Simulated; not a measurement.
# B4Fe2Ti, PBE: a self-consistent calculation at fixed positions

Program: an electronic-structure code (development build), plane waves with its own PAW datasets. The cell is a known structure type with other elements put in, then strained and with its atoms displaced. It was generated, and needn't be a real material.

## Input

Lengths are in Å, energies in eV and positions fractional. Keys for the starting density, mixing and convergence are left out.

```yaml
crystal:
  lattice:
    - [-0.010186, -0.012879, 2.906168]
    - [3.041281, -0.040138, -0.010678]
    - [1.444251, 6.074496, -1.485828]
  atoms:
    - { symbol: B, position: [0.974302, 0.54725, 0.890134] }
    - { symbol: B, position: [0.058171, 0.446793, 0.108273] }
    - { symbol: B, position: [0.369587, 0.630901, 0.749736] }
    - { symbol: B, position: [0.61731, 0.373671, 0.257805] }
    - { symbol: Fe, position: [0.225572, 0.833423, 0.354266] }
    - { symbol: Fe, position: [0.829522, 0.189067, 0.643427] }
    - { symbol: Ti, position: [0.491917, 0.01804, 0.991813] }
kpoints:
  mp_grid: { grid: [6, 6, 3], shift: [0.5, 0.5, 0.5] }
magnetization:
  spin_polarized: false
scf:
  occupations: { method: fermi_dirac }
  lower_state_search: "off"
hamiltonian:
  pseudopotentials: { kind: paw }
  xc: pbe
basis:
  ecutwfc: 420
```

## Result

- Free energy: -12084.7078 eV per cell, -1726.3868 eV per atom (its zero depends on the PAW datasets)
- Energy extrapolated to zero smearing: -12084.6001 eV per cell
- Valence electrons: 56
- k-points at the start of the run: 54
- Spin: not polarised

Electrons near each atom are the smooth valence density's integral over a sphere (radii in Å: B 1.15, Fe 1.40, Ti 1.40). The spheres may overlap, only waves up to 11 Å⁻¹ are summed, and the values aren't ionic charges.

| Atom | Electrons |
|---|---|
| B 1 | 4.39 |
| B 2 | 4.28 |
| B 3 | 3.57 |
| B 4 | 3.47 |
| Fe 5 | 16.35 |
| Fe 6 | 16.35 |
| Ti 7 | 12.47 |

Long-wave Fourier components of the smooth valence density, as its integral over the cell times exp(-iG·r), in electrons:

| h k l | d, Å | Re | Im |
|---|---|---|---|
| 0 0 1 | 6.086 | -3.73 | 0.44 |
| 0 0 2 | 3.043 | -0.48 | 0.85 |
| 0 1 0 | 2.968 | 12.5 | -1.58 |
| 0 1 1 | 2.932 | 12.6 | -1.10 |
| 1 0 -1 | 2.832 | 5.69 | -2.63 |
| 1 0 0 | 2.821 | 0.75 | -1.99 |
| 0 1 -1 | 2.465 | -13.3 | 0.53 |
| 0 1 2 | 2.403 | -13.0 | 0.89 |
| 1 0 -2 | 2.373 | -22.8 | 4.00 |
| 1 0 1 | 2.353 | -21.5 | 2.35 |
| 1 -1 -1 | 2.108 | 12.0 | -2.16 |
| 1 1 0 | 2.093 | 11.5 | -3.68 |
| 0 0 3 | 2.029 | 19.8 | 1.08 |
| 1 -1 0 | 2.000 | -17.6 | 0.58 |

This state isn't known to be the ground state.
